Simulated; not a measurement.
# YbKS2, PBEsol +U with spin-orbit coupling: a self-consistent calculation at fixed positions

Program: an electronic-structure code (development build), plane waves with its own PAW datasets. The cell is a known structure type with other elements put in, then strained and with its atoms displaced. It was generated, and needn't be a real material.

## Input

Lengths are in Å, energies in eV and positions fractional. Keys for the starting density, mixing and convergence are left out.

```yaml
crystal:
  lattice:
    - [2.040874, 3.321739, 0.038265]
    - [-2.021957, 3.310817, -0.00964]
    - [0.07913, -2.181378, 7.213327]
  atoms:
    - { symbol: Yb, position: [0.982693, 0.022309, 0.008628] }
    - { symbol: K, position: [0.507472, 0.511638, 0.505816] }
    - { symbol: S, position: [0.72325, 0.724948, 0.210746] }
    - { symbol: S, position: [0.264803, 0.256093, 0.778181] }
kpoints:
  mp_grid: { grid: [5, 5, 3], shift: [0.5, 0.5, 0.0] }
magnetization:
  noncollinear: true
  spin_orbit: true
scf:
  occupations: { method: fermi_dirac }
hamiltonian:
  pseudopotentials: { kind: paw_fr }
  xc: pbesol
  hubbard:
    projectors: all-electron-ortho-atomic
    sites: [{ species: Yb, l: f, u_eff: 7.48 }]
basis:
  ecutwfc: 420
```

## Result

- Free energy: -16982.9680 eV per cell, -4245.7420 eV per atom (its zero depends on the PAW datasets)
- Energy extrapolated to zero smearing: -16982.9055 eV per cell
- Valence electrons: 45
- k-points at the start of the run: 38
- Spin: spinor wavefunctions, with every site's spin moment under 0.01 μB

Electrons near each atom are the smooth valence density's integral over a sphere (radii in Å: Yb 1.40, K 1.40, S 1.32). The spheres may overlap, only waves up to 11 Å⁻¹ are summed, and the values aren't ionic charges.

| Atom | Electrons |
|---|---|
| Yb 1 | 22.08 |
| K 2 | 7.91 |
| S 3 | 5.34 |
| S 4 | 5.27 |

Eigenvalues of the Hubbard occupation matrices (spin and orbital together):

- Yb 1 4f: 0.83 0.83 0.99 0.99 0.99 0.99 1.00 1.00 1.00 1.00 1.00 1.00 1.00 1.00

Long-wave Fourier components of the smooth valence density, as its integral over the cell times exp(-iG·r), in electrons:

| h k l | d, Å | Re | Im |
|---|---|---|---|
| 0 0 1 | 7.221 | 16.4 | -0.82 |
| 0 0 2 | 3.611 | 17.5 | -2.84 |
| 1 0 0 | 3.442 | 11.1 | 2.17 |
| 0 1 0 | 3.404 | 11.2 | -2.08 |
| 0 1 -1 | 3.307 | 16.6 | -1.85 |
| 1 0 -1 | 3.283 | 16.4 | 2.74 |
| 1 1 -1 | 3.274 | 11.9 | 0.84 |
| 1 1 0 | 3.178 | 16.6 | -1.74 |
| 1 0 1 | 2.956 | 26.1 | 0.84 |
| 0 1 1 | 2.893 | 25.4 | -3.17 |
| 1 1 -2 | 2.818 | 25.1 | 1.11 |
| 0 1 -2 | 2.723 | 9.46 | -0.50 |
| 1 0 -2 | 2.678 | 9.20 | 3.23 |
| 1 1 1 | 2.644 | 8.99 | -0.84 |

A later search on this cell and these settings reached a lower state, so the state above isn't the ground state.
